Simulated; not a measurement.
# Rh5P4Mg, r2SCAN: a self-consistent calculation at fixed positions

Program: an electronic-structure code (development build), plane waves with its own PAW datasets. The cell is a crystal's, with a point defect. It was generated, and needn't be a real material.

## Input

Lengths are in Å, energies in eV and positions fractional. Keys for the starting density, mixing and convergence are left out.

```yaml
crystal:
  lattice:
    - [3.428446, 6.073552, -0.057461]
    - [-3.475818, 6.100903, -0.001693]
    - [-0.02792, -0.017098, 3.514181]
  atoms:
    - { symbol: Rh, position: [0.196738, 0.61047, 0.499706] }
    - { symbol: Rh, position: [0.597792, 0.200133, 0.50087] }
    - { symbol: Rh, position: [0.173701, 0.194696, 0.468651] }
    - { symbol: Rh, position: [0.943787, 0.529357, 0.03392] }
    - { symbol: Rh, position: [0.545334, 0.526465, 0.973063] }
    - { symbol: P, position: [0.332718, 0.314389, 0.992618] }
    - { symbol: Mg, position: [0.998057, 0.013109, 0.993701] }
    - { symbol: P, position: [0.798109, 0.368842, 0.496693] }
    - { symbol: P, position: [0.370355, 0.805754, 0.520993] }
    - { symbol: P, position: [0.812493, 0.809635, 0.535731] }
kpoints:
  mp_grid: { grid: [3, 3, 5], shift: [0.5, 0.0, 0.0] }
magnetization:
  spin_polarized: false
scf:
  occupations: { method: fermi_dirac }
  lower_state_search: "off"
hamiltonian:
  pseudopotentials: { kind: paw }
  xc: r2scan
basis:
  ecutwfc: 500
```

## Result

- Free energy: -37045.9615 eV per cell, -3704.5962 eV per atom (its zero depends on the PAW datasets)
- Energy extrapolated to zero smearing: -37045.8934 eV per cell
- Valence electrons: 115
- k-points at the start of the run: 23
- Spin: not polarised

Electrons near each atom are the smooth valence density's integral over a sphere (radii in Å: Rh 1.40, P 1.39, Mg 1.40). The spheres may overlap, only waves up to 11 Å⁻¹ are summed, and the values aren't ionic charges.

| Atom | Electrons |
|---|---|
| Rh 1 | 16.70 |
| Rh 2 | 16.71 |
| Rh 3 | 16.70 |
| Rh 4 | 16.63 |
| Rh 5 | 16.70 |
| P 6 | 5.20 |
| Mg 7 | 8.96 |
| P 8 | 5.39 |
| P 9 | 4.91 |
| P 10 | 4.79 |

Long-wave Fourier components of the smooth valence density, as its integral over the cell times exp(-iG·r), in electrons:

| h k l | d, Å | Re | Im |
|---|---|---|---|
| 1 1 0 | 6.087 | 5.67 | 6.59 |
| 0 1 0 | 6.026 | -23.8 | -13.4 |
| 1 0 0 | 5.985 | 6.21 | -8.19 |
| 0 0 1 | 3.514 | -9.28 | -1.65 |
| 1 2 0 | 3.510 | 0.23 | 4.79 |
| 2 1 0 | 3.486 | -20.7 | -2.33 |
| 1 -1 0 | 3.452 | 1.44 | -6.61 |
| 1 1 -1 | 3.056 | 6.07 | -21.8 |
| 1 0 -1 | 3.055 | 7.92 | 21.4 |
| 0 1 1 | 3.047 | -15.7 | 13.2 |
| 2 2 0 | 3.043 | 3.54 | 11.7 |
| 1 1 1 | 3.030 | 3.38 | -10.8 |
| 0 1 -1 | 3.023 | -10.9 | 12.6 |
| 0 2 0 | 3.013 | 8.08 | -27.1 |

This state isn't known to be the ground state.
